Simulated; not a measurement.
# Sb2Fe2F4Se4, a composed functional: a self-consistent calculation at fixed positions

Program: an electronic-structure code (development build), plane waves with its own PAW datasets. The cell is a known structure type with other elements put in, then strained and with its atoms displaced. It was generated, and needn't be a real material.

## Input

Lengths are in Å, energies in eV and positions fractional. Keys for the starting density, mixing and convergence are left out.

```yaml
crystal:
  lattice:
    - [0.148654, 5.711437, -0.084879]
    - [6.621261, -2.677218, 0.16512]
    - [1.374926, 0.130942, -5.988748]
  atoms:
    - { symbol: Sb, position: [0.160016, 0.012747, 0.779457] }
    - { symbol: Sb, position: [0.818308, 0.009733, 0.229282] }
    - { symbol: Fe, position: [0.469123, 0.506719, 0.026] }
    - { symbol: Fe, position: [0.975439, 0.495081, 0.510782] }
    - { symbol: F, position: [0.71972, 0.4062, 0.772285] }
    - { symbol: F, position: [0.304565, 0.569157, 0.704468] }
    - { symbol: F, position: [0.245371, 0.559142, 0.212474] }
    - { symbol: F, position: [0.667396, 0.426399, 0.29619] }
    - { symbol: Se, position: [0.191845, 0.214054, 0.01041] }
    - { symbol: Se, position: [0.94731, 0.794411, 0.497105] }
    - { symbol: Se, position: [0.852909, 0.821634, 0.972342] }
    - { symbol: Se, position: [0.037417, 0.17999, 0.5277] }
kpoints:
  mp_grid: { grid: [4, 3, 3], shift: [0.5, 0.0, 0.5] }
magnetization:
  spin_polarized: false
scf:
  occupations: { method: cold, width: 0.2168 }
  lower_state_search: "off"
hamiltonian:
  pseudopotentials: { kind: paw }
  xc:
    exchange: { pbe: { weight: 1.0, kappa: 0.864, mu: 0.1898 } }
    correlation: lyp
basis:
  ecutwfc: 420
```

## Result

- Free energy: -46879.4133 eV per cell, -3906.6178 eV per atom (its zero depends on the PAW datasets)
- Energy extrapolated to zero smearing: -46879.4306 eV per cell
- Valence electrons: 154
- k-points at the start of the run: 18
- Spin: not polarised

Electrons near each atom are the smooth valence density's integral over a sphere (radii in Å: Sb 1.40, Fe 1.40, F 0.96, Se 1.40). The spheres may overlap, only waves up to 11 Å⁻¹ are summed, and the values aren't ionic charges.

| Atom | Electrons |
|---|---|
| Sb 1 | 14.54 |
| Sb 2 | 13.59 |
| Fe 3 | 15.78 |
| Fe 4 | 15.64 |
| F 5 | 6.64 |
| F 6 | 6.60 |
| F 7 | 6.68 |
| F 8 | 6.62 |
| Se 9 | 15.82 |
| Se 10 | 15.44 |
| Se 11 | 16.06 |
| Se 12 | 15.77 |

Long-wave Fourier components of the smooth valence density, as its integral over the cell times exp(-iG·r), in electrons:

| h k l | d, Å | Re | Im |
|---|---|---|---|
| 0 1 0 | 6.548 | -7.46 | -3.41 |
| 0 0 1 | 6.011 | 2.39 | 2.47 |
| 1 0 0 | 5.317 | 45.2 | -0.97 |
| 1 -1 0 | 5.145 | 49.7 | 1.77 |
| 0 1 1 | 4.963 | 4.60 | 2.13 |
| 1 0 1 | 4.225 | -19.6 | -1.66 |
| 0 1 -1 | 4.036 | 3.94 | -4.40 |
| 1 -1 -1 | 4.013 | 18.9 | 3.55 |
| 1 -1 1 | 3.812 | 51.2 | 5.87 |
| 1 0 -1 | 3.777 | -47.6 | -14.7 |
| 1 1 0 | 3.544 | 11.1 | 6.10 |
| 1 -2 0 | 3.394 | 15.3 | 0.94 |
| 1 1 1 | 3.336 | 26.3 | 6.14 |
| 0 2 0 | 3.274 | 21.3 | -0.08 |

This state isn't known to be the ground state.
